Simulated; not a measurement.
# BaPtGe3, PBE: a self-consistent calculation at fixed positions

Program: an electronic-structure code (development build), plane waves with its own PAW datasets. The cell is strained, with displaced atoms. It was generated, and needn't be a real material.

## Input

Lengths are in Å, energies in eV and positions fractional. Keys for the starting density, mixing and convergence are left out.

```yaml
crystal:
  lattice:
    - [0.005725, 4.726131, 0.162576]
    - [4.379554, 0.005725, -0.012812]
    - [2.207005, 2.183636, -5.301707]
  atoms:
    - { symbol: Ba, position: [0.968864, 0.973744, 0.995345] }
    - { symbol: Pt, position: [0.634684, 0.616283, 0.76187] }
    - { symbol: Ge, position: [0.4491, 0.407184, 0.176824] }
    - { symbol: Ge, position: [0.771548, 0.258313, 0.493584] }
    - { symbol: Ge, position: [0.208521, 0.746772, 0.518872] }
kpoints:
  mp_grid: { grid: [4, 5, 4], shift: [0.5, 0.0, 0.5] }
magnetization:
  spin_polarized: false
scf:
  occupations: { method: cold, width: 0.0288 }
  lower_state_search: "off"
hamiltonian:
  pseudopotentials: { kind: paw }
  xc: pbe
basis:
  ecutwfc: 420
```

## Result

- Free energy: -31359.6452 eV per cell, -6271.9290 eV per atom (its zero depends on the PAW datasets)
- Energy extrapolated to zero smearing: -31359.6452 eV per cell
- Valence electrons: 70
- k-points at the start of the run: 40
- Spin: not polarised

Electrons near each atom are the smooth valence density's integral over a sphere (radii in Å: Ba 1.40, Pt 1.40, Ge 1.40). The spheres may overlap, only waves up to 11 Å⁻¹ are summed, and the values aren't ionic charges.

| Atom | Electrons |
|---|---|
| Ba 1 | 7.45 |
| Pt 2 | 17.20 |
| Ge 3 | 13.16 |
| Ge 4 | 12.86 |
| Ge 5 | 12.79 |

Long-wave Fourier components of the smooth valence density, as its integral over the cell times exp(-iG·r), in electrons:

| h k l | d, Å | Re | Im |
|---|---|---|---|
| 0 0 1 | 5.367 | -10.8 | 5.43 |
| 1 0 0 | 4.432 | -10.1 | 8.40 |
| 1 0 1 | 4.215 | -16.3 | 0.88 |
| 0 1 1 | 4.063 | -15.2 | -2.67 |
| 0 1 0 | 4.047 | -15.0 | 3.77 |
| 1 1 1 | 3.214 | 5.00 | -1.70 |
| 1 -1 0 | 3.205 | 5.17 | -5.39 |
| 1 0 -1 | 2.950 | 4.20 | -1.75 |
| 1 -1 -1 | 2.815 | 26.7 | -1.11 |
| 1 1 0 | 2.810 | 26.5 | -1.02 |
| 0 1 2 | 2.779 | 12.1 | 1.86 |
| 0 1 -1 | 2.763 | 12.2 | -0.75 |
| 1 0 2 | 2.762 | 11.9 | 0.97 |
| 1 1 2 | 2.708 | 24.4 | 1.38 |

This state isn't known to be the ground state.
